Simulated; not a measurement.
# Gd4As4Se4, LDA: a self-consistent calculation at fixed positions

Program: an electronic-structure code (development build), plane waves with its own PAW datasets. The cell is a known structure type with other elements put in, at an estimated volume. It was generated, and needn't be a real material.

## Input

Lengths are in Å, energies in eV and positions fractional. Keys for the starting density, mixing and convergence are left out.

```yaml
crystal:
  lattice:
    - [7.383193, 0.0, 0.0]
    - [0.0, 3.955683, 0.0]
    - [0.0, 0.0, 9.68659]
  atoms:
    - { symbol: Gd, position: [0.22858, 0.25, 0.34132] }
    - { symbol: Gd, position: [0.27142, 0.75, 0.84132] }
    - { symbol: Gd, position: [0.72858, 0.25, 0.15868] }
    - { symbol: Gd, position: [0.77142, 0.75, 0.65868] }
    - { symbol: As, position: [0.09515, 0.25, 0.03922] }
    - { symbol: As, position: [0.40485, 0.75, 0.53922] }
    - { symbol: As, position: [0.59515, 0.25, 0.46078] }
    - { symbol: As, position: [0.90485, 0.75, 0.96078] }
    - { symbol: Se, position: [0.08657, 0.25, 0.64842] }
    - { symbol: Se, position: [0.41343, 0.75, 0.14842] }
    - { symbol: Se, position: [0.58657, 0.25, 0.85158] }
    - { symbol: Se, position: [0.91343, 0.75, 0.35158] }
kpoints:
  mp_grid: { grid: [3, 5, 2], shift: [0.0, 0.0, 0.0] }
magnetization:
  spin_polarized: false
scf:
  occupations: { method: fermi_dirac }
  lower_state_search: "off"
hamiltonian:
  pseudopotentials: { kind: paw }
  xc: lda
basis:
  ecutwfc: 420
```

## Result

- Free energy: -77124.8975 eV per cell, -6427.0748 eV per atom (its zero depends on the PAW datasets)
- Energy extrapolated to zero smearing: -77123.2069 eV per cell
- Valence electrons: 196
- k-points at the start of the run: 12
- Spin: not polarised

Electrons near each atom are the smooth valence density's integral over a sphere (radii in Å: Gd 1.40, As 1.40, Se 1.40). The spheres may overlap, only waves up to 11 Å⁻¹ are summed, and the values aren't ionic charges.

| Atom | Electrons |
|---|---|
| Gd 1 | 15.83 |
| Gd 2 | 15.83 |
| Gd 3 | 15.83 |
| Gd 4 | 15.83 |
| As 5 | 14.08 |
| As 6 | 14.08 |
| As 7 | 14.08 |
| As 8 | 14.08 |
| Se 9 | 14.99 |
| Se 10 | 14.99 |
| Se 11 | 14.99 |
| Se 12 | 14.99 |

Long-wave Fourier components of the smooth valence density, as its integral over the cell times exp(-iG·r), in electrons:

| h k l | d, Å | Re | Im |
|---|---|---|---|
| 1 0 1 | 5.872 | 8.98 | 0.00 |
| 1 0 -1 | 5.872 | 8.98 | 0.00 |
| 0 0 2 | 4.843 | 5.35 | 0.00 |
| 1 0 2 | 4.050 | 8.93 | 0.00 |
| 1 0 -2 | 4.050 | -8.93 | 0.00 |
| 2 0 0 | 3.692 | -7.76 | 0.00 |
| 0 1 1 | 3.662 | -12.7 | 0.00 |
| 0 1 -1 | 3.662 | 12.7 | 0.00 |
| 2 0 1 | 3.450 | 13.5 | 0.00 |
| 2 0 -1 | 3.450 | -13.5 | 0.00 |
| 1 1 1 | 3.281 | 15.2 | 0.00 |
| 1 1 -1 | 3.281 | 15.2 | 0.00 |
| 1 -1 1 | 3.281 | -15.2 | 0.00 |
| 1 -1 -1 | 3.281 | -15.2 | 0.00 |

This state isn't known to be the ground state.
